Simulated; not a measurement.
# As2Fe2S6, PBE: a self-consistent calculation at fixed positions

Program: an electronic-structure code (development build), plane waves with its own PAW datasets. The cell is a known structure type with other elements put in, at an estimated volume. It was generated, and needn't be a real material.

## Input

Lengths are in Å, energies in eV and positions fractional. Keys for the starting density, mixing and convergence are left out.

```yaml
crystal:
  lattice:
    - [6.145493, 0.0, 0.0]
    - [-3.072746, 5.322154, 0.0]
    - [-3.072746, 1.774051, 6.474102]
  atoms:
    - { symbol: As, position: [0.5569, 0.4431, 0.6707] }
    - { symbol: Fe, position: [0.8313, 0.1687, 0.4939] }
    - { symbol: Fe, position: [0.1658, 0.8342, 0.4974] }
    - { symbol: S, position: [0.5697, 0.0582, 0.7438] }
    - { symbol: S, position: [0.9418, 0.7677, 0.7438] }
    - { symbol: S, position: [0.2323, 0.4303, 0.7438] }
    - { symbol: As, position: [0.4437, 0.5563, 0.3311] }
    - { symbol: S, position: [0.4115, 0.917, 0.24] }
    - { symbol: S, position: [0.083, 0.2545, 0.24] }
    - { symbol: S, position: [0.7455, 0.5885, 0.24] }
kpoints:
  mp_grid: { grid: [4, 4, 3], shift: [0.0, 0.0, 0.5] }
magnetization:
  spin_polarized: false
scf:
  occupations: { method: fermi_dirac }
  lower_state_search: "off"
hamiltonian:
  pseudopotentials: { kind: paw }
  xc: pbe
basis:
  ecutwfc: 420
```

## Result

- Free energy: -24083.5086 eV per cell, -2408.3509 eV per atom (its zero depends on the PAW datasets)
- Energy extrapolated to zero smearing: -24083.3840 eV per cell
- Valence electrons: 98
- k-points at the start of the run: 26
- Spin: not polarised

Electrons near each atom are the smooth valence density's integral over a sphere (radii in Å: As 1.40, Fe 1.40, S 1.32). The spheres may overlap, only waves up to 11 Å⁻¹ are summed, and the values aren't ionic charges.

| Atom | Electrons |
|---|---|
| As 1 | 14.57 |
| Fe 2 | 15.18 |
| Fe 3 | 15.30 |
| S 4 | 5.24 |
| S 5 | 5.24 |
| S 6 | 5.24 |
| As 7 | 14.92 |
| S 8 | 5.34 |
| S 9 | 5.34 |
| S 10 | 5.34 |

Long-wave Fourier components of the smooth valence density, as its integral over the cell times exp(-iG·r), in electrons:

| h k l | d, Å | Re | Im |
|---|---|---|---|
| 0 0 1 | 6.474 | -42.0 | -0.74 |
| 0 1 0 | 5.133 | -9.18 | 0.91 |
| 1 0 0 | 5.133 | -9.18 | -0.91 |
| 1 -1 -1 | 5.133 | -9.18 | 0.91 |
| 0 1 1 | 4.667 | 3.96 | 0.30 |
| 1 0 -1 | 4.667 | 3.96 | -0.30 |
| 1 -1 0 | 4.667 | 3.96 | 0.30 |
| 0 1 -1 | 3.587 | -8.21 | -0.08 |
| 1 -1 -2 | 3.587 | -8.21 | -0.08 |
| 1 0 1 | 3.587 | -8.21 | 0.08 |
| 0 0 2 | 3.237 | -4.44 | -0.38 |
| 0 1 2 | 3.138 | 15.9 | -0.17 |
| 1 0 -2 | 3.138 | 15.9 | 0.17 |
| 1 -1 1 | 3.138 | 15.9 | -0.17 |

This state isn't known to be the ground state.
